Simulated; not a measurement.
# Eu3Sb4Ru4, a composed functional +U: a self-consistent calculation at fixed positions

Program: an electronic-structure code (development build), plane waves with its own PAW datasets. The cell is a known structure type with other elements put in, at an estimated volume. It was generated, and needn't be a real material.

## Input

Lengths are in Å, energies in eV and positions fractional. Keys for the starting density, mixing and convergence are left out.

```yaml
crystal:
  lattice:
    - [-4.017816, 4.017816, 4.017816]
    - [4.017816, -4.017816, 4.017816]
    - [4.017816, 4.017816, -4.017816]
  atoms:
    - { symbol: Eu, position: [0.0, 0.5, 0.5] }
    - { symbol: Eu, position: [0.5, 0.0, 0.5] }
    - { symbol: Eu, position: [0.5, 0.5, 0.0] }
    - { symbol: Sb, position: [0.58, 0.58, 0.58] }
    - { symbol: Sb, position: [0.42, 0.0, 0.0] }
    - { symbol: Sb, position: [0.0, 0.0, 0.42] }
    - { symbol: Sb, position: [0.0, 0.42, 0.0] }
    - { symbol: Ru, position: [0.24, 0.24, 0.24] }
    - { symbol: Ru, position: [0.76, 0.0, 0.0] }
    - { symbol: Ru, position: [0.0, 0.0, 0.76] }
    - { symbol: Ru, position: [0.0, 0.76, 0.0] }
kpoints:
  mp_grid: { grid: [3, 3, 3], shift: [0.5, 0.5, 0.5] }
magnetization:
  spin_polarized: false
scf:
  occupations: { method: fermi_dirac, width: 0.0347 }
hamiltonian:
  pseudopotentials: { kind: paw }
  xc: { exchange: r2scan, correlation: pbe }
  hubbard:
    projectors: all-electron-ortho-atomic
    sites:
      - { species: Eu, l: f, u_eff: 7.03 }
      - { species: Ru, l: d, u_eff: 2.42 }
basis:
  ecutwfc: 500
```

## Result

- Free energy: -75863.1033 eV per cell, -6896.6458 eV per atom (its zero depends on the PAW datasets)
- Energy extrapolated to zero smearing: -75863.0847 eV per cell
- Valence electrons: 175
- k-points at the start of the run: 14 (the crystal's symmetry wasn't imposed)
- Spin: not polarised

Electrons near each atom are the smooth valence density's integral over a sphere (radii in Å: Eu 1.40, Sb 1.40, Ru 1.40). The spheres may overlap, only waves up to 11 Å⁻¹ are summed, and the values aren't ionic charges.

| Atom | Electrons |
|---|---|
| Eu 1 | 14.50 |
| Eu 2 | 14.50 |
| Eu 3 | 14.50 |
| Sb 4 | 13.29 |
| Sb 5 | 13.29 |
| Sb 6 | 13.29 |
| Sb 7 | 13.29 |
| Ru 8 | 15.35 |
| Ru 9 | 15.35 |
| Ru 10 | 15.35 |
| Ru 11 | 15.35 |

Eigenvalues of the Hubbard occupation matrices (for one spin):

- Eu 1 4f: 0.00 0.00 0.01 0.01 1.00 1.00 1.00
- Eu 2 4f: 0.00 0.00 0.01 0.01 1.00 1.00 1.00
- Eu 3 4f: 0.00 0.00 0.01 0.01 1.00 1.00 1.00
- Ru 8 4d: 0.70 0.70 0.73 0.83 0.83
- Ru 9 4d: 0.70 0.70 0.73 0.83 0.83
- Ru 10 4d: 0.70 0.70 0.73 0.83 0.83
- Ru 11 4d: 0.70 0.70 0.73 0.83 0.83

Long-wave Fourier components of the smooth valence density, as its integral over the cell times exp(-iG·r), in electrons:

| h k l | d, Å | Re | Im |
|---|---|---|---|
| 0 0 1 | 5.682 | 18.7 | 0.00 |
| 0 1 0 | 5.682 | 18.7 | 0.00 |
| 0 1 -1 | 5.682 | 18.7 | 0.00 |
| 1 0 0 | 5.682 | 18.7 | 0.00 |
| 1 0 -1 | 5.682 | 18.7 | 0.00 |
| 1 -1 0 | 5.682 | 18.7 | 0.00 |
| 1 1 -1 | 4.018 | -0.03 | 0.00 |
| 1 -1 1 | 4.018 | -0.03 | 0.00 |
| 1 -1 -1 | 4.018 | -0.03 | 0.00 |
| 0 1 1 | 3.280 | -11.1 | 2.56 |
| 0 1 -2 | 3.280 | -11.1 | 2.56 |
| 0 2 -1 | 3.280 | -11.1 | -2.55 |
| 1 0 1 | 3.280 | -11.1 | 2.55 |
| 1 0 -2 | 3.280 | -11.1 | 2.55 |

This state isn't known to be the ground state.
